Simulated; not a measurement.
# BaMoP2O8, r2SCAN: a self-consistent calculation at fixed positions

Program: an electronic-structure code (development build), plane waves with its own PAW datasets. The cell is strained, with displaced atoms. It was generated, and needn't be a real material.

## Input

Lengths are in Å, energies in eV and positions fractional. Keys for the starting density, mixing and convergence are left out.

```yaml
crystal:
  lattice:
    - [4.02053, 2.629784, 0.021344]
    - [4.025981, -2.638267, 0.012993]
    - [0.605427, -0.013002, -7.568528]
  atoms:
    - { symbol: Ba, position: [0.003071, 0.997743, 0.999681] }
    - { symbol: Mo, position: [0.000535, 0.998882, 0.501716] }
    - { symbol: P, position: [0.631202, 0.620812, 0.709679] }
    - { symbol: P, position: [0.368408, 0.372735, 0.290957] }
    - { symbol: O, position: [0.287738, 0.760544, 0.690387] }
    - { symbol: O, position: [0.23961, 0.721501, 0.308659] }
    - { symbol: O, position: [0.717928, 0.233897, 0.313892] }
    - { symbol: O, position: [0.773176, 0.286566, 0.682621] }
    - { symbol: O, position: [0.766822, 0.762421, 0.561452] }
    - { symbol: O, position: [0.23113, 0.238929, 0.442358] }
    - { symbol: O, position: [0.686732, 0.685823, 0.887672] }
    - { symbol: O, position: [0.310181, 0.308567, 0.114079] }
kpoints:
  mp_grid: { grid: [4, 4, 3], shift: [0.5, 0.0, 0.5] }
magnetization:
  spin_polarized: false
scf:
  occupations: { method: fermi_dirac, width: 0.0545 }
  lower_state_search: "off"
hamiltonian:
  pseudopotentials: { kind: paw }
  xc: r2scan
basis:
  ecutwfc: 500
```

## Result

- Free energy: -17008.0980 eV per cell, -1417.3415 eV per atom (its zero depends on the PAW datasets)
- Energy extrapolated to zero smearing: -17008.0566 eV per cell
- Valence electrons: 82
- k-points at the start of the run: 24
- Spin: not polarised

Electrons near each atom are the smooth valence density's integral over a sphere (radii in Å: Ba 1.40, Mo 1.40, P 1.39, O 0.95). The spheres may overlap, only waves up to 11 Å⁻¹ are summed, and the values aren't ionic charges.

| Atom | Electrons |
|---|---|
| Ba 1 | 7.34 |
| Mo 2 | 13.38 |
| P 3 | 10.53 |
| P 4 | 10.10 |
| O 5 | 6.01 |
| O 6 | 5.97 |
| O 7 | 5.98 |
| O 8 | 6.05 |
| O 9 | 6.02 |
| O 10 | 6.02 |
| O 11 | 5.98 |
| O 12 | 5.98 |

Long-wave Fourier components of the smooth valence density, as the integral over the cell of the density times exp(-iG·r), in electrons:

| h k l | d, Å | Re | Im |
|---|---|---|---|
| 0 0 1 | 7.571 | -17.1 | 0.16 |
| 0 1 0 | 4.407 | 7.39 | 0.10 |
| 1 0 0 | 4.400 | 8.02 | -0.17 |
| 1 1 0 | 4.012 | 16.6 | -0.89 |
| 0 1 1 | 3.884 | -20.1 | 0.01 |
| 1 0 1 | 3.870 | -20.5 | -0.15 |
| 0 0 2 | 3.785 | 4.62 | -0.55 |
| 1 0 -1 | 3.742 | 6.06 | -0.63 |
| 0 1 -1 | 3.738 | 6.48 | 0.80 |
| 1 1 1 | 3.661 | 5.78 | 0.06 |
| 1 1 -1 | 3.439 | -20.6 | 0.07 |
| 0 1 2 | 2.937 | 11.8 | -0.45 |
| 1 0 2 | 2.926 | 12.1 | -0.05 |
| 1 1 2 | 2.863 | -6.49 | 0.35 |

This state isn't known to be the ground state.
